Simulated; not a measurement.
# Si2Au2Y, RPBE: a self-consistent calculation at fixed positions

Program: an electronic-structure code (development build), plane waves with its own PAW datasets. The cell is a known structure type with other elements put in, then strained and with its atoms displaced. It was generated, and needn't be a real material.

## Input

Lengths are in Å, energies in eV and positions fractional. Keys for the starting density, mixing and convergence are left out.

```yaml
crystal:
  lattice:
    - [0.006289, 3.968035, 0.002646]
    - [3.971552, 0.006289, -0.003364]
    - [1.99326, 1.983749, -5.105146]
  atoms:
    - { symbol: Si, position: [0.368112, 0.385583, 0.23004] }
    - { symbol: Si, position: [0.612067, 0.609418, 0.760247] }
    - { symbol: Au, position: [0.729684, 0.25818, 0.504243] }
    - { symbol: Au, position: [0.261972, 0.726303, 0.508945] }
    - { symbol: "Y", position: [0.981984, 0.975265, 0.019616] }
kpoints:
  mp_grid: { grid: [5, 5, 4], shift: [0.0, 0.0, 0.0] }
magnetization:
  spin_polarized: false
scf:
  occupations: { method: methfessel_paxton, width: 0.0374 }
  lower_state_search: "off"
hamiltonian:
  pseudopotentials: { kind: paw }
  xc: rpbe
basis:
  ecutwfc: 420
```

## Result

- Free energy: -31461.1221 eV per cell, -6292.2244 eV per atom (its zero depends on the PAW datasets)
- Energy extrapolated to zero smearing: -31461.1220 eV per cell
- Valence electrons: 57
- k-points at the start of the run: 51
- Spin: not polarised

Electrons near each atom are the smooth valence density's integral over a sphere (radii in Å: Si 1.40, Au 1.40, Y 1.40). The spheres may overlap, only waves up to 11 Å⁻¹ are summed, and the values aren't ionic charges.

| Atom | Electrons |
|---|---|
| Si 1 | 3.98 |
| Si 2 | 4.16 |
| Au 3 | 18.42 |
| Au 4 | 18.43 |
| Y 5 | 8.99 |

Long-wave Fourier components of the smooth valence density, as its integral over the cell times exp(-iG·r), in electrons:

| h k l | d, Å | Re | Im |
|---|---|---|---|
| 0 0 1 | 5.105 | -23.0 | 0.32 |
| 0 1 1 | 3.704 | 6.34 | 0.12 |
| 1 0 0 | 3.700 | 1.17 | 0.51 |
| 0 1 0 | 3.699 | 1.02 | 0.84 |
| 1 0 1 | 3.697 | 7.03 | -0.37 |
| 1 1 1 | 2.812 | -15.5 | 0.17 |
| 1 -1 0 | 2.803 | -15.0 | 0.38 |
| 0 1 2 | 2.586 | 3.66 | -0.29 |
| 1 0 -1 | 2.585 | 6.71 | 1.16 |
| 0 1 -1 | 2.582 | 7.15 | 1.39 |
| 1 0 2 | 2.582 | 2.34 | -0.34 |
| 0 0 2 | 2.552 | 22.7 | -2.80 |
| 1 1 2 | 2.463 | 23.1 | -0.07 |
| 1 1 0 | 2.462 | 22.9 | 2.48 |

This state isn't known to be the ground state.
